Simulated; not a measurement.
# PdNi3N, PBEsol with spin-orbit coupling: a self-consistent calculation at fixed positions

Program: an electronic-structure code (development build), plane waves with its own PAW datasets. The cell is a known structure type with other elements put in, then strained and with its atoms displaced. It was generated, and needn't be a real material.

## Input

Lengths are in Å, energies in eV and positions fractional. Keys for the starting density, mixing and convergence are left out.

```yaml
crystal:
  lattice:
    - [3.707279, 0.056996, -0.052807]
    - [0.056996, 3.680665, 0.069899]
    - [-0.052807, 0.069899, 3.739111]
  atoms:
    - { symbol: Pd, position: [0.986314, 0.987717, 0.003335], spin: 1, spin_axis: [-0.01412, 0.01869, 0.99973] }
    - { symbol: Ni, position: [0.934917, 0.50353, 0.473427], spin: 2, spin_axis: [-0.01412, 0.01869, 0.99973] }
    - { symbol: Ni, position: [0.478901, 0.013725, 0.4909], spin: 2, spin_axis: [-0.01412, 0.01869, 0.99973] }
    - { symbol: Ni, position: [0.525013, 0.504525, 0.993596], spin: 2, spin_axis: [-0.01412, 0.01869, 0.99973] }
    - { symbol: "N", position: [0.501504, 0.479678, 0.541817] }
kpoints:
  mp_grid: { grid: [5, 5, 5], shift: [0.0, 0.0, 0.0] }
magnetization:
  noncollinear: true
  spin_orbit: true
scf:
  occupations: { method: fermi_dirac }
hamiltonian:
  pseudopotentials: { kind: paw_fr }
  xc: pbesol
basis:
  ecutwfc: 420
```

## Result

- Free energy: -24702.3648 eV per cell, -4940.4730 eV per atom (its zero depends on the PAW datasets)
- Energy extrapolated to zero smearing: -24702.2745 eV per cell
- Valence electrons: 77
- k-points at the start of the run: 125
- Spin: spinor wavefunctions, with every site's spin moment under 0.01 μB

Electrons near each atom are the smooth valence density's integral over a sphere (radii in Å: Pd 1.40, Ni 1.38, N 1.02). The spheres may overlap, only waves up to 11 Å⁻¹ are summed, and the values aren't ionic charges.

| Atom | Electrons |
|---|---|
| Pd 1 | 17.54 |
| Ni 2 | 18.75 |
| Ni 3 | 18.58 |
| Ni 4 | 18.65 |
| N 5 | 5.48 |

Long-wave Fourier components of the smooth valence density, as its integral over the cell times exp(-iG·r), in electrons:

| h k l | d, Å | Re | Im |
|---|---|---|---|
| 0 0 1 | 3.736 | -4.78 | -2.02 |
| 1 0 0 | 3.705 | -6.10 | 7.48 |
| 0 1 0 | 3.677 | -5.18 | 0.02 |
| 0 1 1 | 2.672 | 0.47 | 2.24 |
| 1 0 -1 | 2.670 | 1.08 | 2.29 |
| 1 1 0 | 2.652 | 1.20 | -5.71 |
| 1 0 1 | 2.593 | 2.27 | -3.19 |
| 0 1 -1 | 2.572 | 0.10 | 2.44 |
| 1 -1 0 | 2.570 | 1.76 | -9.91 |
| 1 1 1 | 2.170 | 37.5 | 6.95 |
| 1 -1 -1 | 2.165 | 38.6 | 2.81 |
| 1 1 -1 | 2.156 | 38.6 | 0.44 |
| 1 -1 1 | 2.072 | 35.7 | 8.87 |
| 0 0 2 | 1.868 | 37.1 | 3.95 |

This state isn't known to be the ground state.
